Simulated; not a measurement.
# I4Cd2, LDA: a self-consistent calculation at fixed positions

Program: an electronic-structure code (development build), plane waves with its own PAW datasets. The cell is a known structure type with other elements put in, at an estimated volume. It was generated, and needn't be a real material.

## Input

Lengths are in Å, energies in eV and positions fractional. Keys for the starting density, mixing and convergence are left out.

```yaml
crystal:
  lattice:
    - [2.17422, 3.765858, 0.0]
    - [-2.17422, 3.765858, 0.0]
    - [0.0, 0.0, 13.706587]
  atoms:
    - { symbol: I, position: [0.3333, 0.3334, 0.0] }
    - { symbol: I, position: [0.6666, 0.6667, 0.5] }
    - { symbol: Cd, position: [0.3333, 0.3334, 0.375] }
    - { symbol: Cd, position: [0.6666, 0.6667, 0.875] }
    - { symbol: I, position: [0.0, 0.0, 0.25] }
    - { symbol: I, position: [0.0, 0.0, 0.75] }
kpoints:
  mp_grid: { grid: [5, 5, 2], shift: [0.0, 0.0, 0.0] }
magnetization:
  spin_polarized: false
scf:
  occupations: { method: gaussian, width: 0.0139 }
  lower_state_search: "off"
hamiltonian:
  pseudopotentials: { kind: paw }
  xc: lda
basis:
  ecutwfc: 420
```

## Result

- Free energy: -45662.1775 eV per cell, -7610.3629 eV per atom (its zero depends on the PAW datasets)
- Energy extrapolated to zero smearing: -45662.1775 eV per cell
- Valence electrons: 108
- k-points at the start of the run: 18
- Spin: not polarised

Electrons near each atom are the smooth valence density's integral over a sphere (radii in Å: I 1.40, Cd 1.40). The spheres may overlap, only waves up to 11 Å⁻¹ are summed, and the values aren't ionic charges.

| Atom | Electrons |
|---|---|
| I 1 | 15.06 |
| I 2 | 15.06 |
| Cd 3 | 18.56 |
| Cd 4 | 18.56 |
| I 5 | 15.05 |
| I 6 | 15.05 |

Long-wave Fourier components of the smooth valence density, as its integral over the cell times exp(-iG·r), in electrons:

| h k l | d, Å | Re | Im |
|---|---|---|---|
| 0 0 2 | 6.853 | 0.00 | 36.4 |
| 0 1 0 | 3.766 | -3.26 | 0.01 |
| 1 0 0 | 3.766 | -3.26 | -0.01 |
| 1 1 0 | 3.766 | -3.24 | 0.00 |
| 0 1 1 | 3.631 | -18.3 | -1.92 |
| 0 1 -1 | 3.631 | 18.3 | -1.94 |
| 1 0 1 | 3.631 | -18.3 | -1.94 |
| 1 0 -1 | 3.631 | 18.3 | -1.92 |
| 1 1 1 | 3.631 | 18.3 | 1.93 |
| 1 1 -1 | 3.631 | -18.3 | 1.93 |
| 0 0 4 | 3.427 | 15.8 | 0.00 |
| 0 1 2 | 3.300 | -32.8 | -14.2 |
| 0 1 -2 | 3.300 | -32.8 | 14.2 |
| 1 0 2 | 3.300 | -32.8 | -14.2 |

This state isn't known to be the ground state.
